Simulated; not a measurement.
# KCrF3, r2SCANh: a self-consistent calculation at fixed positions

Program: an electronic-structure code (development build), plane waves with its own PAW datasets. The cell is a known structure type with other elements put in, at an estimated volume. It was generated, and needn't be a real material.

## Input

Lengths are in Å, energies in eV and positions fractional. Keys for the starting density, mixing and convergence are left out.

```yaml
crystal:
  lattice:
    - [3.984945, 0.0, 0.0]
    - [0.0, 3.984945, 0.0]
    - [0.0, 0.0, 3.984945]
  atoms:
    - { symbol: K, position: [0.5, 0.5, 0.5] }
    - { symbol: Cr, position: [0.0, 0.0, 0.0], spin: 3.0 }
    - { symbol: F, position: [0.5, 0.0, 0.0] }
    - { symbol: F, position: [0.0, 0.5, 0.0] }
    - { symbol: F, position: [0.0, 0.0, 0.5] }
kpoints:
  mp_grid: { grid: [3, 3, 3], shift: [0, 0, 0] }
magnetization:
  spin_polarized: true
scf:
  occupations: { method: fermi_dirac }
hamiltonian:
  pseudopotentials: { kind: paw }
  xc: r2scanh
basis:
  ecutwfc: 500
```

## Result

The hybrid ran on the mesh above. Its free energy and density were then corrected to a 5×5×5 mesh, by adding the change that an r2SCAN run showed between the two meshes.

- Free energy: -7358.7243 eV per cell, -1471.7449 eV per atom (its zero depends on the PAW datasets)
- Valence electrons: 44
- k-points at the start of the run: 4
- Spin: collinear
- Total spin moment of the cell: about 4.0 μB

Electrons near each atom are the smooth valence density's integral over a sphere (radii in Å: K 1.40, Cr 1.40, F 0.96). The spheres may overlap, only waves up to 11 Å⁻¹ are summed, and the values aren't ionic charges. The spin moments are the program's own, from other spheres that don't overlap.

| Atom | Electrons | Spin moment, μB |
|---|---|---|
| K 1 | 7.86 | 0.00 |
| Cr 2 | 13.86 | 3.18 |
| F 3 | 6.81 | 0.03 |
| F 4 | 6.81 | 0.03 |
| F 5 | 6.81 | 0.03 |

Long-wave Fourier components of the smooth valence density, as its integral over the cell times exp(-iG·r), in electrons:

| h k l | d, Å | Re | Im |
|---|---|---|---|
| 0 0 1 | 3.985 | 10.8 | 0.00 |
| 0 1 0 | 3.985 | 10.8 | 0.00 |
| 1 0 0 | 3.985 | 10.8 | 0.00 |
| 0 1 1 | 2.818 | 8.46 | 0.00 |
| 0 1 -1 | 2.818 | 8.46 | 0.00 |
| 1 0 1 | 2.818 | 8.46 | 0.00 |
| 1 0 -1 | 2.818 | 8.46 | 0.00 |
| 1 1 0 | 2.818 | 8.46 | 0.00 |
| 1 -1 0 | 2.818 | 8.46 | 0.00 |
| 1 1 1 | 2.301 | -9.78 | 0.00 |
| 1 1 -1 | 2.301 | -9.78 | 0.00 |
| 1 -1 1 | 2.301 | -9.78 | 0.00 |
| 1 -1 -1 | 2.301 | -9.78 | 0.00 |
| 0 0 2 | 1.992 | 21.7 | 0.00 |

This state isn't known to be the ground state. A hybrid can settle in a wrong state on a partly filled d or f shell, so these values are doubtful.
